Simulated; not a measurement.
# Na4HgP2, r2SCAN: a self-consistent calculation at fixed positions

Program: an electronic-structure code (development build), plane waves with its own PAW datasets. The cell is strained, with displaced atoms. It was generated, and needn't be a real material.

## Input

Lengths are in Å, energies in eV and positions fractional. Keys for the starting density, mixing and convergence are left out.

```yaml
crystal:
  lattice:
    - [4.979104, 0.027746, -0.058005]
    - [-2.465523, 4.350933, -0.014579]
    - [-0.114265, -2.995103, 8.565896]
  atoms:
    - { symbol: Na, position: [0.219309, 0.420838, 0.595704] }
    - { symbol: Na, position: [0.717825, 0.52286, 0.384739] }
    - { symbol: Hg, position: [0.962094, 0.024832, 0.028604] }
    - { symbol: P, position: [0.076659, 0.190783, 0.301497] }
    - { symbol: P, position: [0.952492, 0.802176, 0.710202] }
    - { symbol: Na, position: [0.430182, 0.761555, 0.239612] }
    - { symbol: Na, position: [0.612308, 0.178157, 0.789553] }
kpoints:
  mp_grid: { grid: [4, 5, 2], shift: [0.5, 0.0, 0.5] }
magnetization:
  spin_polarized: false
scf:
  occupations: { method: fermi_dirac }
  lower_state_search: "off"
hamiltonian:
  pseudopotentials: { kind: paw }
  xc: r2scan
basis:
  ecutwfc: 500
```

## Result

- Free energy: -21302.8586 eV per cell, -3043.2655 eV per atom (its zero depends on the PAW datasets)
- Energy extrapolated to zero smearing: -21302.8579 eV per cell
- Valence electrons: 66
- k-points at the start of the run: 20
- Spin: not polarised

Electrons near each atom are the smooth valence density's integral over a sphere (radii in Å: Na 1.40, Hg 1.40, P 1.39). The spheres may overlap, only waves up to 11 Å⁻¹ are summed, and the values aren't ionic charges.

| Atom | Electrons |
|---|---|
| Na 1 | 8.35 |
| Na 2 | 8.32 |
| Hg 3 | 18.64 |
| P 4 | 4.59 |
| P 5 | 4.28 |
| Na 6 | 8.30 |
| Na 7 | 8.26 |

Long-wave Fourier components of the smooth valence density, as its integral over the cell times exp(-iG·r), in electrons:

| h k l | d, Å | Re | Im |
|---|---|---|---|
| 0 0 1 | 8.534 | 5.06 | -4.21 |
| 0 1 -1 | 4.316 | 16.0 | -2.15 |
| 0 0 2 | 4.267 | -1.43 | -2.00 |
| 1 0 0 | 4.262 | 8.59 | 4.78 |
| 1 -1 0 | 4.252 | 12.9 | 9.13 |
| 1 0 -1 | 4.152 | 11.7 | 4.74 |
| 0 1 0 | 4.106 | 7.17 | -4.12 |
| 1 -1 1 | 4.067 | 13.1 | -1.50 |
| 0 1 -2 | 3.639 | 3.75 | -0.21 |
| 1 -1 -1 | 3.589 | 1.25 | 10.4 |
| 1 0 1 | 3.546 | 10.3 | 5.48 |
| 1 0 -2 | 3.363 | 33.5 | 9.44 |
| 0 1 1 | 3.289 | 34.5 | 0.05 |
| 1 -1 2 | 3.278 | 33.8 | -2.88 |

This state isn't known to be the ground state.
